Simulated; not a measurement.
# F6KTl2Mo, PBE: a self-consistent calculation at fixed positions

Program: an electronic-structure code (development build), plane waves with its own PAW datasets. The cell is strained, with displaced atoms. It was generated, and needn't be a real material.

## Input

Lengths are in Å, energies in eV and positions fractional. Keys for the starting density, mixing and convergence are left out.

```yaml
crystal:
  lattice:
    - [0.007166, 4.494648, 4.474348]
    - [4.446336, 0.02642, 4.455095]
    - [4.458483, 4.487542, 0.014272]
  atoms:
    - { symbol: F, position: [0.78446, 0.187583, 0.261238] }
    - { symbol: F, position: [0.262181, 0.754392, 0.221699] }
    - { symbol: F, position: [0.183622, 0.790404, 0.782572] }
    - { symbol: F, position: [0.784288, 0.266106, 0.760313] }
    - { symbol: F, position: [0.189861, 0.220992, 0.763732] }
    - { symbol: F, position: [0.805409, 0.752411, 0.228915] }
    - { symbol: K, position: [0.546424, 0.479245, 0.484843] }
    - { symbol: Tl, position: [0.227509, 0.283092, 0.216806] }
    - { symbol: Tl, position: [0.744347, 0.736789, 0.710389] }
    - { symbol: Mo, position: [0.997597, 0.985383, 0.990625] }
kpoints:
  mp_grid: { grid: [4, 4, 4], shift: [0.5, 0.0, 0.0] }
magnetization:
  spin_polarized: false
scf:
  occupations: { method: fermi_dirac }
  lower_state_search: "off"
hamiltonian:
  pseudopotentials: { kind: paw }
  xc: pbe
basis:
  ecutwfc: 420
```

## Result

- Free energy: -34235.0432 eV per cell, -3423.5043 eV per atom (its zero depends on the PAW datasets)
- Energy extrapolated to zero smearing: -34234.8585 eV per cell
- Valence electrons: 91
- k-points at the start of the run: 32
- Spin: not polarised

Electrons near each atom are the smooth valence density's integral over a sphere (radii in Å: F 0.96, K 1.40, Tl 1.40, Mo 1.40). The spheres may overlap, only waves up to 11 Å⁻¹ are summed, and the values aren't ionic charges.

| Atom | Electrons |
|---|---|
| F 1 | 6.70 |
| F 2 | 6.66 |
| F 3 | 6.80 |
| F 4 | 6.72 |
| F 5 | 6.74 |
| F 6 | 6.77 |
| K 7 | 8.00 |
| Tl 8 | 11.10 |
| Tl 9 | 11.11 |
| Mo 10 | 13.45 |

Long-wave Fourier components of the smooth valence density, as its integral over the cell times exp(-iG·r), in electrons:

| h k l | d, Å | Re | Im |
|---|---|---|---|
| 1 1 1 | 5.170 | 14.2 | 2.82 |
| 1 0 0 | 5.159 | 14.7 | 2.67 |
| 0 0 1 | 5.148 | 7.34 | -0.20 |
| 0 1 0 | 5.129 | 5.90 | 0.66 |
| 1 0 1 | 4.478 | 10.9 | -5.28 |
| 1 1 0 | 4.457 | 11.6 | -2.07 |
| 0 1 1 | 4.449 | 11.8 | 2.01 |
| 2 1 1 | 3.171 | 18.6 | 7.96 |
| 1 1 2 | 3.163 | 15.1 | 12.5 |
| 1 0 -1 | 3.151 | 18.1 | -9.01 |
| 1 -1 0 | 3.149 | 17.4 | -0.72 |
| 0 1 -1 | 3.147 | 15.7 | -0.74 |
| 1 2 1 | 3.147 | 17.2 | -0.44 |
| 2 1 2 | 2.706 | 1.27 | 4.25 |

This state isn't known to be the ground state.
